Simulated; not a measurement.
# Cu3Ru3As3, a composed functional: a self-consistent calculation at fixed positions

Program: an electronic-structure code (development build), plane waves with its own PAW datasets. The cell is a known structure type with other elements put in, at an estimated volume. It was generated, and needn't be a real material.

## Input

Lengths are in Å, energies in eV and positions fractional. Keys for the starting density, mixing and convergence are left out.

```yaml
crystal:
  lattice:
    - [6.48736, 0.0, 0.0]
    - [-3.24368, 5.61822, 0.0]
    - [0.0, 0.0, 3.598391]
  atoms:
    - { symbol: Cu, position: [0.594, 0.0, 0.5] }
    - { symbol: Cu, position: [0.406, 0.406, 0.5] }
    - { symbol: Cu, position: [0.0, 0.594, 0.5] }
    - { symbol: Ru, position: [0.257, 0.0, 0.0] }
    - { symbol: Ru, position: [0.743, 0.743, 0.0] }
    - { symbol: Ru, position: [0.0, 0.257, 0.0] }
    - { symbol: As, position: [0.0, 0.0, 0.5] }
    - { symbol: As, position: [0.3333, 0.6667, 0.0] }
    - { symbol: As, position: [0.6667, 0.3333, 0.0] }
kpoints:
  mp_grid: { grid: [3, 3, 5], shift: [0.0, 0.0, 0.0] }
magnetization:
  spin_polarized: false
scf:
  occupations: { method: gaussian, width: 0.2638 }
  lower_state_search: "off"
hamiltonian:
  pseudopotentials: { kind: paw }
  xc:
    exchange: { pbe: { weight: 1.0, kappa: 0.561, mu: 0.1813 } }
    correlation: lda
basis:
  ecutwfc: 420
```

## Result

- Free energy: -52212.6178 eV per cell, -5801.4020 eV per atom (its zero depends on the PAW datasets)
- Energy extrapolated to zero smearing: -52212.5775 eV per cell
- Valence electrons: 150
- k-points at the start of the run: 12
- Spin: not polarised

Electrons near each atom are the smooth valence density's integral over a sphere (radii in Å: Cu 1.40, Ru 1.40, As 1.40). The spheres may overlap, only waves up to 11 Å⁻¹ are summed, and the values aren't ionic charges.

| Atom | Electrons |
|---|---|
| Cu 1 | 18.50 |
| Cu 2 | 18.50 |
| Cu 3 | 18.50 |
| Ru 4 | 15.36 |
| Ru 5 | 15.35 |
| Ru 6 | 15.36 |
| As 7 | 14.78 |
| As 8 | 14.44 |
| As 9 | 14.44 |

Long-wave Fourier components of the smooth valence density, as its integral over the cell times exp(-iG·r), in electrons:

| h k l | d, Å | Re | Im |
|---|---|---|---|
| 0 1 0 | 5.618 | 0.99 | 0.00 |
| 1 0 0 | 5.618 | 0.99 | 0.00 |
| 1 -1 0 | 5.618 | 0.97 | 0.00 |
| 0 0 1 | 3.598 | -2.19 | 0.00 |
| 1 1 0 | 3.244 | 1.00 | 9.03 |
| 1 -2 0 | 3.244 | 0.99 | 9.03 |
| 2 -1 0 | 3.244 | 0.99 | -9.03 |
| 0 1 1 | 3.030 | -1.63 | 0.00 |
| 0 1 -1 | 3.030 | -1.63 | 0.00 |
| 1 0 1 | 3.030 | -1.63 | 0.00 |
| 1 0 -1 | 3.030 | -1.63 | 0.00 |
| 1 -1 1 | 3.030 | -1.64 | 0.00 |
| 1 -1 -1 | 3.030 | -1.64 | 0.00 |
| 0 2 0 | 2.809 | 15.9 | 0.00 |

This state isn't known to be the ground state.
